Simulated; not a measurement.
# Sc6RhTe2, LDA with spin-orbit coupling: a self-consistent calculation at fixed positions

Program: an electronic-structure code (development build), plane waves with its own PAW datasets. The cell is strained, with displaced atoms. It was generated, and needn't be a real material.

## Input

Lengths are in Å, energies in eV and positions fractional. Keys for the starting density, mixing and convergence are left out.

```yaml
crystal:
  lattice:
    - [3.863085, 6.667665, 0.107553]
    - [-3.746585, 6.600403, 0.052595]
    - [0.027329, 0.045978, 3.825661]
  atoms:
    - { symbol: Sc, position: [0.249944, 0.756998, 0.991843] }
    - { symbol: Sc, position: [0.760633, 0.996547, 0.990518] }
    - { symbol: Sc, position: [0.002253, 0.233924, 0.995799] }
    - { symbol: Sc, position: [0.609525, 0.387963, 0.490023] }
    - { symbol: Sc, position: [0.401125, 0.988243, 0.485717] }
    - { symbol: Sc, position: [0.000385, 0.609129, 0.52106] }
    - { symbol: Rh, position: [0.995878, 0.991141, 0.495371] }
    - { symbol: Te, position: [0.327816, 0.340658, 0.995852] }
    - { symbol: Te, position: [0.675962, 0.654775, 0.004889] }
kpoints:
  mp_grid: { grid: [3, 3, 5], shift: [0.5, 0.5, 0.0] }
magnetization:
  noncollinear: true
  spin_orbit: true
scf:
  occupations: { method: gaussian, width: 0.1495 }
hamiltonian:
  pseudopotentials: { kind: paw_fr }
  xc: lda
basis:
  ecutwfc: 420
```

## Result

- Free energy: -32481.9503 eV per cell, -3609.1056 eV per atom (its zero depends on the PAW datasets)
- Energy extrapolated to zero smearing: -32481.8880 eV per cell
- Valence electrons: 115
- k-points at the start of the run: 23
- Spin: spinor wavefunctions, with every site's spin moment under 0.01 μB

Electrons near each atom are the smooth valence density's integral over a sphere (radii in Å: Sc 1.40, Rh 1.40, Te 1.40). The spheres may overlap, only waves up to 11 Å⁻¹ are summed, and the values aren't ionic charges.

| Atom | Electrons |
|---|---|
| Sc 1 | 9.70 |
| Sc 2 | 9.72 |
| Sc 3 | 9.68 |
| Sc 4 | 9.56 |
| Sc 5 | 9.53 |
| Sc 6 | 9.58 |
| Rh 7 | 16.43 |
| Te 8 | 14.30 |
| Te 9 | 14.33 |

Long-wave Fourier components of the smooth valence density, as its integral over the cell times exp(-iG·r), in electrons:

| h k l | d, Å | Re | Im |
|---|---|---|---|
| 1 0 0 | 6.650 | 7.17 | 0.88 |
| 1 1 0 | 6.632 | 7.36 | 0.92 |
| 0 1 0 | 6.551 | 5.74 | 1.46 |
| 2 1 0 | 3.852 | 18.0 | 3.77 |
| 0 0 1 | 3.825 | 9.79 | 0.46 |
| 1 -1 0 | 3.804 | 17.9 | -2.38 |
| 1 2 0 | 3.794 | 18.6 | -1.85 |
| 1 0 1 | 3.351 | -9.28 | 0.98 |
| 1 1 1 | 3.348 | -11.8 | -1.92 |
| 2 0 0 | 3.325 | 3.23 | 1.36 |
| 2 2 0 | 3.316 | 3.27 | 0.90 |
| 0 1 -1 | 3.303 | -10.8 | -0.17 |
| 0 1 1 | 3.302 | -11.8 | -1.87 |
| 1 0 -1 | 3.281 | -9.92 | -2.30 |

This state isn't known to be the ground state.
